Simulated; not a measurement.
# LuKSe2, r2SCAN with spin-orbit coupling: a self-consistent calculation at fixed positions

Program: an electronic-structure code (development build), plane waves with its own PAW datasets. The cell is a known structure type with other elements put in, at an estimated volume. It was generated, and needn't be a real material.

## Input

Lengths are in Å, energies in eV and positions fractional. Keys for the starting density, mixing and convergence are left out.

```yaml
crystal:
  lattice:
    - [4.087839, 0.0, 0.0]
    - [-2.043919, 3.540178, 0.0]
    - [-2.043919, 1.180059, 7.546643]
  atoms:
    - { symbol: Lu, position: [0.5, 0.5, 0.5] }
    - { symbol: K, position: [0.0, 0.0, 0.0] }
    - { symbol: Se, position: [0.23369, 0.76631, 0.70107] }
    - { symbol: Se, position: [0.76631, 0.23369, 0.29893] }
kpoints:
  mp_grid: { grid: [5, 5, 3], shift: [0.0, 0.0, 0.5] }
magnetization:
  noncollinear: true
  spin_orbit: true
scf:
  occupations: { method: fermi_dirac }
hamiltonian:
  pseudopotentials: { kind: paw_fr }
  xc: r2scan
basis:
  ecutwfc: 500
```

## Result

- Free energy: -27218.4755 eV per cell, -6804.6189 eV per atom (its zero depends on the PAW datasets)
- Energy extrapolated to zero smearing: -27218.4755 eV per cell
- Valence electrons: 66
- k-points at the start of the run: 24
- Spin: spinor wavefunctions, with every site's spin moment under 0.01 μB

Electrons near each atom are the smooth valence density's integral over a sphere (radii in Å: Lu 1.40, K 1.40, Se 1.40). The spheres may overlap, only waves up to 11 Å⁻¹ are summed, and the values aren't ionic charges.

| Atom | Electrons |
|---|---|
| Lu 1 | 22.76 |
| K 2 | 7.87 |
| Se 3 | 15.20 |
| Se 4 | 15.20 |

Long-wave Fourier components of the smooth valence density, as its integral over the cell times exp(-iG·r), in electrons:

| h k l | d, Å | Re | Im |
|---|---|---|---|
| 0 0 1 | 7.547 | -24.3 | 0.00 |
| 0 0 2 | 3.773 | 4.74 | 0.00 |
| 0 1 0 | 3.498 | -10.4 | 0.00 |
| 1 0 0 | 3.498 | -10.4 | 0.00 |
| 1 -1 -1 | 3.498 | -10.4 | 0.00 |
| 0 1 1 | 3.379 | 0.72 | 0.00 |
| 1 0 -1 | 3.379 | 0.72 | 0.00 |
| 1 -1 0 | 3.379 | 0.72 | 0.00 |
| 0 1 -1 | 3.001 | 42.4 | 0.00 |
| 1 0 1 | 3.001 | 42.4 | 0.00 |
| 1 -1 -2 | 3.001 | 42.4 | 0.00 |
| 0 1 2 | 2.789 | -1.50 | 0.00 |
| 1 0 -2 | 2.789 | -1.50 | 0.00 |
| 1 -1 1 | 2.789 | -1.50 | 0.00 |

This state isn't known to be the ground state.
